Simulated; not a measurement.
# Hf2Te2Ge2, HSE06: a self-consistent calculation at fixed positions

Program: an electronic-structure code (development build), plane waves with its own PAW datasets. The cell is strained, with displaced atoms. It was generated, and needn't be a real material.

## Input

Lengths are in Å, energies in eV and positions fractional. Keys for the starting density, mixing and convergence are left out.

```yaml
crystal:
  lattice:
    - [3.757009, -0.004929, -0.014889]
    - [-0.004929, 3.753139, 0.004191]
    - [-0.032703, 0.009206, 8.250624]
  atoms:
    - { symbol: Hf, position: [0.979009, 0.469068, 0.239322] }
    - { symbol: Hf, position: [0.520212, 0.024071, 0.749317] }
    - { symbol: Te, position: [0.051757, 0.458257, 0.606873] }
    - { symbol: Te, position: [0.452307, 0.097145, 0.364197] }
    - { symbol: Ge, position: [0.953072, 0.982436, 0.973882] }
    - { symbol: Ge, position: [0.477693, 0.574573, 0.988554] }
kpoints:
  mp_grid: { grid: [3, 3, 1], shift: [0, 0, 0] }
magnetization:
  spin_polarized: false
scf:
  occupations: { method: fermi_dirac }
hamiltonian:
  pseudopotentials: { kind: paw }
  xc: hse06
basis:
  ecutwfc: 420
```

## Result

The hybrid ran on the mesh above. Its free energy and density were then corrected to a 5×5×2 mesh, by adding the change that a PBE run showed between the two meshes.

- Free energy: -54005.1020 eV per cell, -9000.8503 eV per atom (its zero depends on the PAW datasets)
- Valence electrons: 112
- k-points at the start of the run: 5
- Spin: not polarised

Electrons near each atom are the smooth valence density's integral over a sphere (radii in Å: Hf 1.40, Te 1.40, Ge 1.40). The spheres may overlap, only waves up to 11 Å⁻¹ are summed, and the values aren't ionic charges.

| Atom | Electrons |
|---|---|
| Hf 1 | 24.20 |
| Hf 2 | 24.22 |
| Te 3 | 14.41 |
| Te 4 | 14.53 |
| Ge 5 | 13.42 |
| Ge 6 | 13.37 |

Long-wave Fourier components of the smooth valence density, as its integral over the cell times exp(-iG·r), in electrons:

| h k l | d, Å | Re | Im |
|---|---|---|---|
| 0 0 1 | 8.250 | 6.55 | 1.23 |
| 0 0 2 | 4.125 | -18.1 | 2.52 |
| 1 0 0 | 3.757 | -0.47 | -0.08 |
| 0 1 0 | 3.753 | -0.35 | -10.0 |
| 1 0 -1 | 3.429 | 0.24 | 29.1 |
| 0 1 1 | 3.419 | -2.28 | 36.9 |
| 0 1 -1 | 3.413 | 6.09 | -13.6 |
| 1 0 1 | 3.409 | -0.89 | -16.3 |
| 1 0 -2 | 2.789 | 3.08 | 13.8 |
| 0 1 2 | 2.779 | -1.23 | 30.2 |
| 0 1 -2 | 2.773 | -3.99 | -8.22 |
| 1 0 2 | 2.767 | 1.89 | -20.1 |
| 0 0 3 | 2.750 | 24.8 | 9.03 |
| 1 -1 0 | 2.659 | -27.7 | 5.49 |

This state isn't known to be the ground state.
